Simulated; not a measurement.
# Lu4B2O8, PBE: a self-consistent calculation at fixed positions

Program: an electronic-structure code (development build), plane waves with its own PAW datasets. The cell is a slab in vacuum. It was generated, and needn't be a real material.

## Input

Lengths are in Å, energies in eV and positions fractional. Keys for the starting density, mixing and convergence are left out.

```yaml
crystal:
  lattice:
    - [6.867826, 0.0, 0.0]
    - [-1.44265, 5.931549, 0.0]
    - [0.0, 0.0, 16.165927]
  atoms:
    - { symbol: Lu, position: [0.411647, 0.731973, 0.145385] }
    - { symbol: Lu, position: [0.485783, 0.189897, 0.226117] }
    - { symbol: Lu, position: [0.910026, 0.835466, 0.160163] }
    - { symbol: Lu, position: [0.79245, 0.361268, 0.056042] }
    - { symbol: B, position: [0.271292, 0.18969, 0.030258] }
    - { symbol: B, position: [0.029472, 0.36057, 0.258974] }
    - { symbol: O, position: [0.137043, 0.374394, 0.052765] }
    - { symbol: O, position: [0.511762, 0.323909, 0.102974] }
    - { symbol: O, position: [0.651118, 0.70086, 0.250336] }
    - { symbol: O, position: [0.175515, 0.914009, 0.076873] }
    - { symbol: O, position: [0.17994, 0.155323, 0.265429] }
    - { symbol: O, position: [0.841156, 0.238701, 0.200063] }
    - { symbol: O, position: [0.64143, 0.845023, 0.069614] }
    - { symbol: O, position: [0.134747, 0.62538, 0.222983] }
kpoints:
  mp_grid: { grid: [3, 3, 1], shift: [0.5, 0.5, 0.0] }
magnetization:
  spin_polarized: false
scf:
  occupations: { method: fermi_dirac }
  lower_state_search: "off"
hamiltonian:
  pseudopotentials: { kind: paw }
  xc: pbe
basis:
  ecutwfc: 420
```

## Result

- Free energy: -63784.4827 eV per cell, -4556.0345 eV per atom (its zero depends on the PAW datasets)
- Energy extrapolated to zero smearing: -63784.4044 eV per cell
- Valence electrons: 154
- k-points at the start of the run: 5
- Spin: not polarised

Electrons near each atom are the smooth valence density's integral over a sphere (radii in Å: Lu 1.40, B 1.15, O 0.95). The spheres may overlap, only waves up to 11 Å⁻¹ are summed, and the values aren't ionic charges.

| Atom | Electrons |
|---|---|
| Lu 1 | 23.06 |
| Lu 2 | 22.85 |
| Lu 3 | 22.78 |
| Lu 4 | 22.80 |
| B 5 | 2.39 |
| B 6 | 2.60 |
| O 7 | 5.57 |
| O 8 | 5.69 |
| O 9 | 5.48 |
| O 10 | 5.57 |
| O 11 | 5.55 |
| O 12 | 5.62 |
| O 13 | 5.61 |
| O 14 | 5.60 |

Long-wave Fourier components of the smooth valence density, as its integral over the cell times exp(-iG·r), in electrons:

| h k l | d, Å | Re | Im |
|---|---|---|---|
| 0 0 1 | 16.166 | 80.8 | -111 |
| 0 0 2 | 8.083 | -29.0 | -88.9 |
| 1 0 0 | 6.673 | -11.7 | 12.3 |
| 1 0 1 | 6.168 | 3.10 | 27.1 |
| 1 0 -1 | 6.168 | -4.25 | 0.06 |
| 0 1 0 | 5.931 | 1.66 | -2.17 |
| 0 1 1 | 5.569 | -2.07 | -6.79 |
| 0 1 -1 | 5.569 | -9.67 | 9.02 |
| 0 0 3 | 5.389 | -40.3 | -11.3 |
| 1 0 2 | 5.146 | 25.6 | 16.4 |
| 1 0 -2 | 5.146 | 3.58 | 5.43 |
| 1 -1 0 | 5.068 | -9.63 | -13.8 |
| 1 -1 1 | 4.836 | -23.6 | -2.24 |
| 1 -1 -1 | 4.836 | -0.58 | -4.60 |

This state isn't known to be the ground state.
